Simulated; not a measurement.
# Sr2Ni2O4, LDA: a self-consistent calculation at fixed positions

Program: an electronic-structure code (development build), plane waves with its own PAW datasets. The cell is strained, with displaced atoms. It was generated, and needn't be a real material.

## Input

Lengths are in Å, energies in eV and positions fractional. Keys for the starting density, mixing and convergence are left out.

```yaml
crystal:
  lattice:
    - [3.563922, -0.007249, 0.001841]
    - [1.798523, -8.101306, -0.003089]
    - [-0.002013, -0.001919, -3.888065]
  atoms:
    - { symbol: Sr, position: [0.348095, 0.323477, 0.751093] }
    - { symbol: Sr, position: [0.659509, 0.656398, 0.242526] }
    - { symbol: Ni, position: [0.087717, 0.881571, 0.741828], spin: 2.0 }
    - { symbol: Ni, position: [0.935052, 0.122649, 0.2696], spin: 2.0 }
    - { symbol: O, position: [0.952523, 0.114462, 0.75469] }
    - { symbol: O, position: [0.062171, 0.886154, 0.238103] }
    - { symbol: O, position: [0.20167, 0.641633, 0.751736] }
    - { symbol: O, position: [0.825294, 0.359328, 0.246893] }
kpoints:
  mp_grid: { grid: [5, 3, 5], shift: [0.0, 0.0, 0.5] }
magnetization:
  spin_polarized: true
scf:
  occupations: { method: fermi_dirac, width: 0.0119 }
hamiltonian:
  pseudopotentials: { kind: paw }
  xc: lda
basis:
  ecutwfc: 420
```

## Result

- Free energy: -20660.8203 eV per cell, -2582.6025 eV per atom (its zero depends on the PAW datasets)
- Energy extrapolated to zero smearing: -20660.8188 eV per cell
- Valence electrons: 80
- k-points at the start of the run: 38
- Spin: collinear
- Total spin moment of the cell: about 1.6 μB

Electrons near each atom are the smooth valence density's integral over a sphere (radii in Å: Sr 1.40, Ni 1.38, O 0.95). The spheres may overlap, only waves up to 11 Å⁻¹ are summed, and the values aren't ionic charges. The spin moments are the program's own, from other spheres that don't overlap.

| Atom | Electrons | Spin moment, μB |
|---|---|---|
| Sr 1 | 8.17 | 0.00 |
| Sr 2 | 8.15 | 0.00 |
| Ni 3 | 18.14 | 0.64 |
| Ni 4 | 18.19 | 0.58 |
| O 5 | 5.66 | 0.10 |
| O 6 | 5.62 | 0.12 |
| O 7 | 5.59 | 0.03 |
| O 8 | 5.61 | 0.03 |

Long-wave Fourier components of the smooth valence density, as its integral over the cell times exp(-iG·r), in electrons:

| h k l | d, Å | Re | Im |
|---|---|---|---|
| 0 1 0 | 8.098 | 17.5 | -0.87 |
| 0 2 0 | 4.049 | -5.23 | -0.84 |
| 0 0 1 | 3.888 | -1.60 | 0.10 |
| 0 1 1 | 3.506 | -13.2 | 1.97 |
| 0 1 -1 | 3.504 | 9.80 | 0.09 |
| 1 1 0 | 3.484 | 36.3 | -3.38 |
| 1 0 0 | 3.478 | 32.0 | -2.39 |
| 1 2 0 | 2.980 | 18.0 | 0.19 |
| 1 -1 0 | 2.969 | 13.6 | -0.78 |
| 0 2 1 | 2.806 | -16.7 | 0.69 |
| 0 2 -1 | 2.803 | 16.3 | 1.34 |
| 0 3 0 | 2.699 | -5.64 | 2.15 |
| 1 1 -1 | 2.596 | 16.2 | -0.59 |
| 1 0 -1 | 2.594 | -24.2 | 1.21 |

This state isn't known to be the ground state.
